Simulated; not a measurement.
# O6NdNbBa2, BLYP: a self-consistent calculation at fixed positions

Program: an electronic-structure code (development build), plane waves with its own PAW datasets. The cell is a slab in vacuum. It was generated, and needn't be a real material.

## Input

Lengths are in Å, energies in eV and positions fractional. Keys for the starting density, mixing and convergence are left out.

```yaml
crystal:
  lattice:
    - [6.097119, 0.0, 0.0]
    - [0.034473, 8.530665, 0.0]
    - [0.0, 0.0, 19.67605239]
  atoms:
    - { symbol: O, position: [0.247898, 0.98637, 0.48178988], spin: 0.0 }
    - { symbol: O, position: [0.722542, 0.433756, 0.49860177], spin: 0.0 }
    - { symbol: O, position: [0.217638, 0.446624, 0.50449538], spin: 0.0 }
    - { symbol: O, position: [0.702654, 0.996081, 0.48719544], spin: 0.0 }
    - { symbol: Nd, position: [0.970088, 0.955687, 0.56800278], spin: 3.0 }
    - { symbol: O, position: [0.481172, 0.767664, 0.43199722], spin: 0.0 }
    - { symbol: O, position: [0.976341, 0.689136, 0.55036436], spin: 0.0 }
    - { symbol: Nb, position: [0.956841, 0.453648, 0.56678612], spin: 1.0 }
    - { symbol: Ba, position: [0.459178, 0.201011, 0.55734047], spin: 0.0 }
    - { symbol: Ba, position: [0.468505, 0.716441, 0.5636589], spin: 0.0 }
kpoints:
  mp_grid: { grid: [3, 2, 1], shift: [0.0, 0.0, 0.0] }
magnetization:
  spin_polarized: true
scf:
  occupations: { method: fermi_dirac, width: 0.1129 }
hamiltonian:
  pseudopotentials: { kind: paw }
  xc: blyp
efield:
  axis: 3
  dipole_correction: true
basis:
  ecutwfc: 420
```

## Result

- Free energy: -27266.7957 eV per cell, -2726.6796 eV per atom (its zero depends on the PAW datasets)
- Energy extrapolated to zero smearing: -27266.6760 eV per cell
- Valence electrons: 83
- k-points at the start of the run: 4
- Spin: collinear
- Total spin moment of the cell: about 1.1 μB

Electrons near each atom are the smooth valence density's integral over a sphere (radii in Å: O 0.95, Nd 1.40, Nb 1.40, Ba 1.40). The spheres may overlap, only waves up to 11 Å⁻¹ are summed, and the values aren't ionic charges. The spin moments are the program's own, from other spheres that don't overlap.

| Atom | Electrons | Spin moment, μB |
|---|---|---|
| O 1 | 5.38 | -0.42 |
| O 2 | 5.49 | 0.00 |
| O 3 | 5.49 | -0.01 |
| O 4 | 5.42 | -0.33 |
| Nd 5 | 11.62 | 3.01 |
| O 6 | 5.13 | -1.51 |
| O 7 | 5.60 | -0.01 |
| Nb 8 | 11.37 | 0.00 |
| Ba 9 | 7.36 | 0.01 |
| Ba 10 | 7.32 | 0.02 |

Long-wave Fourier components of the smooth valence density, as its integral over the cell times exp(-iG·r), in electrons:

| h k l | d, Å | Re | Im |
|---|---|---|---|
| 0 0 1 | 19.676 | -77.0 | 16.0 |
| 0 0 2 | 9.838 | 61.0 | -27.1 |
| 0 1 0 | 8.531 | 0.88 | 7.69 |
| 0 1 1 | 7.827 | -0.17 | -8.52 |
| 0 1 -1 | 7.827 | -1.32 | -5.05 |
| 0 0 3 | 6.559 | -40.3 | 31.1 |
| 0 1 2 | 6.445 | -0.49 | 7.57 |
| 0 1 -2 | 6.445 | 1.19 | 0.90 |
| 1 0 0 | 6.097 | 5.94 | 1.69 |
| 1 0 1 | 5.824 | -6.59 | 6.31 |
| 1 0 -1 | 5.824 | -3.80 | -9.28 |
| 0 1 3 | 5.200 | 0.95 | -5.32 |
| 0 1 -3 | 5.200 | -0.55 | 4.18 |
| 1 0 2 | 5.183 | 5.68 | -12.8 |

This state isn't known to be the ground state. An open f shell has many self-consistent states, and a run often ends in a higher one.
